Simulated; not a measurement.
# YSe, r2SCAN: a self-consistent calculation at fixed positions

Program: an electronic-structure code (development build), plane waves with its own PAW datasets. The cell is a known structure type with other elements put in, at an estimated volume, with no exact symmetry. It was generated, and needn't be a real material.

## Input

Lengths are in Å, energies in eV and positions fractional. Keys for the starting density, mixing and convergence are left out.

```yaml
crystal:
  lattice:
    - [-0.05894523, 2.95591607, 2.91885342]
    - [2.84404603, 0.03523902, 2.82466917]
    - [2.85161481, 2.86930162, 0.02766922]
  atoms:
    - { symbol: "Y", position: [0.512522, 0.479895, 0.510174] }
    - { symbol: Se, position: [0.021924, 0.999636, 0.984508] }
kpoints:
  mp_grid: { grid: [5, 6, 6], shift: [0.0, 0.0, 0.0] }
magnetization:
  spin_polarized: false
scf:
  occupations: { method: gaussian, width: 0.044 }
  lower_state_search: "off"
hamiltonian:
  pseudopotentials: { kind: paw }
  xc: r2scan
basis:
  ecutwfc: 500
```

## Result

- Free energy: -9341.8554 eV per cell, -4670.9277 eV per atom (its zero depends on the PAW datasets)
- Energy extrapolated to zero smearing: -9341.8547 eV per cell
- Valence electrons: 27
- k-points at the start of the run: 92
- Spin: not polarised

Electrons near each atom are the smooth valence density's integral over a sphere (radii in Å: Y 1.40, Se 1.40). The spheres may overlap, only waves up to 11 Å⁻¹ are summed, and the values aren't ionic charges.

| Atom | Electrons |
|---|---|
| Y 1 | 8.89 |
| Se 2 | 15.27 |

Long-wave Fourier components of the smooth valence density, as its integral over the cell times exp(-iG·r), in electrons:

| h k l | d, Å | Re | Im |
|---|---|---|---|
| 1 0 0 | 3.414 | 5.74 | -1.16 |
| 1 1 1 | 3.322 | 5.80 | -0.35 |
| 0 0 1 | 3.280 | 5.76 | 1.51 |
| 0 1 0 | 3.268 | 5.85 | -0.71 |
| 1 0 1 | 2.893 | 15.6 | -1.14 |
| 0 1 1 | 2.876 | 15.5 | 1.37 |
| 1 1 0 | 2.856 | 15.4 | -1.19 |
| 2 1 1 | 2.076 | 11.0 | -1.70 |
| 1 -1 0 | 2.057 | 10.8 | -1.72 |
| 1 0 -1 | 2.050 | 10.7 | -1.91 |
| 1 1 2 | 2.022 | 10.7 | 0.24 |
| 1 2 1 | 2.004 | 10.6 | 0.03 |
| 0 1 -1 | 1.991 | 10.5 | -0.21 |
| 2 0 1 | 1.774 | 4.57 | -0.74 |

This state isn't known to be the ground state.
